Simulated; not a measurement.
# SnCs2Cl6, LDA: a self-consistent calculation at fixed positions

Program: an electronic-structure code (development build), plane waves with its own PAW datasets. The cell matches entry 1010176 of the Crystallography Open Database, at 1.023 times its volume per atom.

## Input

Lengths are in Å, energies in eV and positions fractional. Keys for the starting density, mixing and convergence are left out.

```yaml
crystal:
  lattice:
    - [0.0, 5.21262384, 5.21262384]
    - [5.21262384, 0.0, 5.21262384]
    - [5.21262384, 5.21262384, 0.0]
  atoms:
    - { symbol: Sn, position: [0.0, 0.0, 0.0] }
    - { symbol: Cs, position: [0.25, 0.25, 0.25] }
    - { symbol: Cs, position: [0.75, 0.75, 0.75] }
    - { symbol: Cl, position: [0.765, 0.235, 0.235] }
    - { symbol: Cl, position: [0.235, 0.765, 0.235] }
    - { symbol: Cl, position: [0.235, 0.765, 0.765] }
    - { symbol: Cl, position: [0.765, 0.235, 0.765] }
    - { symbol: Cl, position: [0.235, 0.235, 0.765] }
    - { symbol: Cl, position: [0.765, 0.765, 0.235] }
kpoints:
  mp_grid: { grid: [3, 3, 3], shift: [0.0, 0.0, 0.0] }
magnetization:
  spin_polarized: false
scf:
  occupations: { method: fermi_dirac, width: 0.0958 }
  lower_state_search: "off"
hamiltonian:
  pseudopotentials: { kind: paw }
  xc: lda
basis:
  ecutwfc: 420
```

## Result

- Free energy: -23167.3955 eV per cell, -2574.1551 eV per atom (its zero depends on the PAW datasets)
- Energy extrapolated to zero smearing: -23167.3955 eV per cell
- Valence electrons: 74
- k-points at the start of the run: 4
- Spin: not polarised

Electrons near each atom are the smooth valence density's integral over a sphere (radii in Å: Sn 1.40, Cs 1.40, Cl 1.28). The spheres may overlap, only waves up to 11 Å⁻¹ are summed, and the values aren't ionic charges.

| Atom | Electrons |
|---|---|
| Sn 1 | 12.32 |
| Cs 2 | 6.66 |
| Cs 3 | 6.66 |
| Cl 4 | 6.18 |
| Cl 5 | 6.18 |
| Cl 6 | 6.18 |
| Cl 7 | 6.18 |
| Cl 8 | 6.18 |
| Cl 9 | 6.18 |

Long-wave Fourier components of the smooth valence density, as its integral over the cell times exp(-iG·r), in electrons:

| h k l | d, Å | Re | Im |
|---|---|---|---|
| 0 0 1 | 6.019 | 15.1 | 0.00 |
| 0 1 0 | 6.019 | 15.1 | 0.00 |
| 1 0 0 | 6.019 | 15.1 | 0.00 |
| 1 1 1 | 6.019 | 15.1 | 0.00 |
| 0 1 1 | 5.213 | 10.6 | 0.00 |
| 1 0 1 | 5.213 | 10.6 | 0.00 |
| 1 1 0 | 5.213 | 10.6 | 0.00 |
| 0 1 -1 | 3.686 | 9.08 | 0.00 |
| 1 0 -1 | 3.686 | 9.08 | 0.00 |
| 1 1 2 | 3.686 | 9.08 | 0.00 |
| 1 -1 0 | 3.686 | 9.08 | 0.00 |
| 1 2 1 | 3.686 | 9.08 | 0.00 |
| 2 1 1 | 3.686 | 9.08 | 0.00 |
| 0 1 2 | 3.143 | 7.63 | 0.00 |

This state isn't known to be the ground state.
